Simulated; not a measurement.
# SeNa2, PBE: a self-consistent calculation at fixed positions

Program: an electronic-structure code (development build), plane waves with its own PAW datasets. The cell is strained, with displaced atoms. It was generated, and needn't be a real material.

## Input

Lengths are in Å, energies in eV and positions fractional. Keys for the starting density, mixing and convergence are left out.

```yaml
crystal:
  lattice:
    - [-0.013485, 3.276152, 3.301481]
    - [3.310416, -0.067157, 3.355153]
    - [3.265959, 3.285367, -0.022699]
  atoms:
    - { symbol: Se, position: [0.980856, 0.008728, 0.988778] }
    - { symbol: Na, position: [0.253718, 0.203035, 0.271176] }
    - { symbol: Na, position: [0.744028, 0.758746, 0.742254] }
kpoints:
  mp_grid: { grid: [5, 5, 5], shift: [0.0, 0.5, 0.0] }
magnetization:
  spin_polarized: false
scf:
  occupations: { method: fermi_dirac }
  lower_state_search: "off"
hamiltonian:
  pseudopotentials: { kind: paw }
  xc: pbe
basis:
  ecutwfc: 420
```

## Result

- Free energy: -8444.9946 eV per cell, -2814.9982 eV per atom (its zero depends on the PAW datasets)
- Energy extrapolated to zero smearing: -8444.9946 eV per cell
- Valence electrons: 34
- k-points at the start of the run: 63
- Spin: not polarised

Electrons near each atom are the smooth valence density's integral over a sphere (radii in Å: Se 1.40, Na 1.40). The spheres may overlap, only waves up to 11 Å⁻¹ are summed, and the values aren't ionic charges.

| Atom | Electrons |
|---|---|
| Se 1 | 15.11 |
| Na 2 | 8.35 |
| Na 3 | 8.33 |

Long-wave Fourier components of the smooth valence density, as its integral over the cell times exp(-iG·r), in electrons:

| h k l | d, Å | Re | Im |
|---|---|---|---|
| 0 1 0 | 3.893 | 15.2 | -0.40 |
| 0 0 1 | 3.823 | 11.3 | 0.95 |
| 1 0 0 | 3.810 | 12.1 | 1.52 |
| 1 1 1 | 3.789 | 11.7 | 1.64 |
| 1 1 0 | 3.339 | -1.92 | -0.97 |
| 1 0 1 | 3.313 | -2.27 | 2.69 |
| 0 1 1 | 3.294 | -2.10 | -0.89 |
| 0 1 -1 | 2.379 | 20.4 | 0.73 |
| 1 -1 0 | 2.357 | 20.4 | 0.26 |
| 1 2 1 | 2.356 | 20.3 | 3.09 |
| 1 0 -1 | 2.335 | 20.7 | 1.02 |
| 2 1 1 | 2.325 | 20.3 | 3.34 |
| 1 1 2 | 2.316 | 20.4 | 2.32 |
| 1 2 0 | 2.031 | 4.52 | -0.75 |

This state isn't known to be the ground state.
